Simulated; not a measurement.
# Fe4Li4Sm4, PBE: a self-consistent calculation at fixed positions

Program: an electronic-structure code (development build), plane waves with its own PAW datasets. The cell is a known structure type with other elements put in, at an estimated volume. It was generated, and needn't be a real material.

## Input

Lengths are in Å, energies in eV and positions fractional. Keys for the starting density, mixing and convergence are left out.

```yaml
crystal:
  lattice:
    - [4.04753395, 4.04753395, 0.0]
    - [4.04753395, -4.04753395, 0.0]
    - [0.0, 0.0, 6.80556081]
  atoms:
    - { symbol: Fe, position: [0.0, 0.0, 0.0] }
    - { symbol: Fe, position: [0.5, 0.5, 0.0] }
    - { symbol: Fe, position: [0.0, 0.5, 0.0] }
    - { symbol: Fe, position: [0.5, 0.0, 0.0] }
    - { symbol: Li, position: [0.25, 0.25, 0.76] }
    - { symbol: Li, position: [0.75, 0.75, 0.76] }
    - { symbol: Li, position: [0.25, 0.75, 0.24] }
    - { symbol: Li, position: [0.75, 0.25, 0.24] }
    - { symbol: Sm, position: [0.25, 0.25, 0.24] }
    - { symbol: Sm, position: [0.75, 0.75, 0.24] }
    - { symbol: Sm, position: [0.25, 0.75, 0.76] }
    - { symbol: Sm, position: [0.75, 0.25, 0.76] }
kpoints:
  mp_grid: { grid: [3, 3, 3], shift: [0.5, 0.5, 0.5] }
magnetization:
  spin_polarized: true
scf:
  occupations: { method: fermi_dirac, width: 0.0623 }
hamiltonian:
  pseudopotentials: { kind: paw }
  xc: pbe
basis:
  ecutwfc: 420
```

## Result

- Free energy: -51713.8352 eV per cell, -4309.4863 eV per atom (its zero depends on the PAW datasets)
- Energy extrapolated to zero smearing: -51713.6820 eV per cell
- Valence electrons: 140
- k-points at the start of the run: 6
- Spin: collinear
- Total spin moment of the cell: about 20.0 μB

Electrons near each atom are the smooth valence density's integral over a sphere (radii in Å: Fe 1.40, Li 1.40, Sm 1.40). The spheres may overlap, only waves up to 11 Å⁻¹ are summed, and the values aren't ionic charges. The spin moments are the program's own, from other spheres that don't overlap.

| Atom | Electrons | Spin moment, μB |
|---|---|---|
| Fe 1 | 15.87 | -1.49 |
| Fe 2 | 15.87 | -1.49 |
| Fe 3 | 15.87 | -1.49 |
| Fe 4 | 15.87 | -1.49 |
| Li 5 | 3.04 | 0.12 |
| Li 6 | 3.04 | 0.12 |
| Li 7 | 3.04 | 0.12 |
| Li 8 | 3.04 | 0.12 |
| Sm 9 | 14.10 | 5.53 |
| Sm 10 | 14.10 | 5.53 |
| Sm 11 | 14.10 | 5.53 |
| Sm 12 | 14.10 | 5.53 |

Long-wave Fourier components of the smooth valence density, as its integral over the cell times exp(-iG·r), in electrons:

| h k l | d, Å | Re | Im |
|---|---|---|---|
| 0 0 1 | 6.806 | 64.1 | 0.00 |
| 1 1 1 | 3.479 | 0.00 | 31.7 |
| 1 1 -1 | 3.479 | 0.00 | -31.7 |
| 1 -1 1 | 3.479 | 0.00 | -31.7 |
| 1 -1 -1 | 3.479 | 0.00 | 31.7 |
| 0 0 2 | 3.403 | 2.32 | 0.00 |
| 0 2 0 | 2.862 | 4.07 | 0.00 |
| 2 0 0 | 2.862 | 4.07 | 0.00 |
| 0 2 1 | 2.638 | 39.7 | 0.00 |
| 0 2 -1 | 2.638 | 39.7 | 0.00 |
| 2 0 1 | 2.638 | 39.7 | 0.00 |
| 2 0 -1 | 2.638 | 39.7 | 0.00 |
| 1 1 2 | 2.605 | 0.00 | 2.66 |
| 1 1 -2 | 2.605 | 0.00 | -2.66 |

This state isn't known to be the ground state. An open f shell has many self-consistent states, and a run often ends in a higher one.
